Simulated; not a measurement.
# P2O7Cu2, PBE +U: a self-consistent calculation at fixed positions

Program: an electronic-structure code (development build), plane waves with its own PAW datasets. The cell is strained, with displaced atoms. It was generated, and needn't be a real material.

## Input

Lengths are in Å, energies in eV and positions fractional. Keys for the starting density, mixing and convergence are left out.

```yaml
crystal:
  lattice:
    - [3.461992, 4.088778, -0.181339]
    - [3.550317, -4.163056, 0.136064]
    - [1.54732, 0.153234, -4.31016]
  atoms:
    - { symbol: P, position: [0.183942, 0.192299, 0.095454] }
    - { symbol: P, position: [0.795779, 0.80176, 0.92173] }
    - { symbol: O, position: [0.001368, 0.971348, 0.002377] }
    - { symbol: O, position: [0.367276, 0.049428, 0.30416] }
    - { symbol: O, position: [0.98688, 0.672152, 0.713472] }
    - { symbol: O, position: [0.652815, 0.914679, 0.664598] }
    - { symbol: O, position: [0.024461, 0.357042, 0.23663] }
    - { symbol: O, position: [0.343937, 0.3609, 0.824744] }
    - { symbol: O, position: [0.643562, 0.6635, 0.215271] }
    - { symbol: Cu, position: [0.288835, 0.699915, 0.527191], spin: 1.0 }
    - { symbol: Cu, position: [0.690918, 0.308424, 0.52243], spin: -1.0 }
kpoints:
  mp_grid: { grid: [4, 4, 4], shift: [0.5, 0.0, 0.0] }
magnetization:
  spin_polarized: true
scf:
  occupations: { method: gaussian, width: 0.1231 }
hamiltonian:
  pseudopotentials: { kind: paw }
  xc: pbe
  hubbard:
    projectors: all-electron-ortho-atomic
    sites: [{ species: Cu, l: d, u_eff: 3.76 }]
basis:
  ecutwfc: 420
```

## Result

- Free energy: -18727.3021 eV per cell, -1702.4820 eV per atom (its zero depends on the PAW datasets)
- Energy extrapolated to zero smearing: -18727.3021 eV per cell
- Valence electrons: 90
- k-points at the start of the run: 32
- Spin: collinear
- Total spin moment of the cell: about 0.0 μB

Electrons near each atom are the smooth valence density's integral over a sphere (radii in Å: P 1.39, O 0.95, Cu 1.40). The spheres may overlap, only waves up to 11 Å⁻¹ are summed, and the values aren't ionic charges. The spin moments are the program's own, from other spheres that don't overlap.

| Atom | Electrons | Spin moment, μB |
|---|---|---|
| P 1 | 9.99 | 0.00 |
| P 2 | 10.36 | 0.00 |
| O 3 | 6.13 | 0.00 |
| O 4 | 5.69 | 0.11 |
| O 5 | 6.13 | 0.05 |
| O 6 | 5.72 | -0.10 |
| O 7 | 6.00 | -0.07 |
| O 8 | 6.08 | -0.01 |
| O 9 | 6.08 | 0.00 |
| Cu 10 | 19.64 | 0.58 |
| Cu 11 | 18.49 | -0.61 |

Long-wave Fourier components of the smooth valence density, as its integral over the cell times exp(-iG·r), in electrons:

| h k l | d, Å | Re | Im |
|---|---|---|---|
| 0 1 0 | 5.260 | -6.20 | 3.55 |
| 1 0 0 | 5.026 | -4.98 | -0.78 |
| 0 0 1 | 4.290 | -24.0 | 3.72 |
| 1 -1 0 | 4.116 | -12.3 | -1.68 |
| 1 0 1 | 3.922 | 13.4 | -1.93 |
| 0 1 1 | 3.769 | 3.98 | -4.19 |
| 1 1 0 | 3.290 | 14.1 | 2.22 |
| 1 1 1 | 3.198 | -44.4 | 5.36 |
| 1 -1 1 | 3.093 | 34.7 | -0.14 |
| 0 1 -1 | 3.008 | 15.5 | -0.03 |
| 1 -1 -1 | 2.861 | 32.1 | 4.25 |
| 1 0 -1 | 2.853 | 14.6 | -0.80 |
| 0 2 0 | 2.630 | -19.7 | 4.74 |
| 1 -2 0 | 2.575 | 19.4 | -0.73 |

This state isn't known to be the ground state.
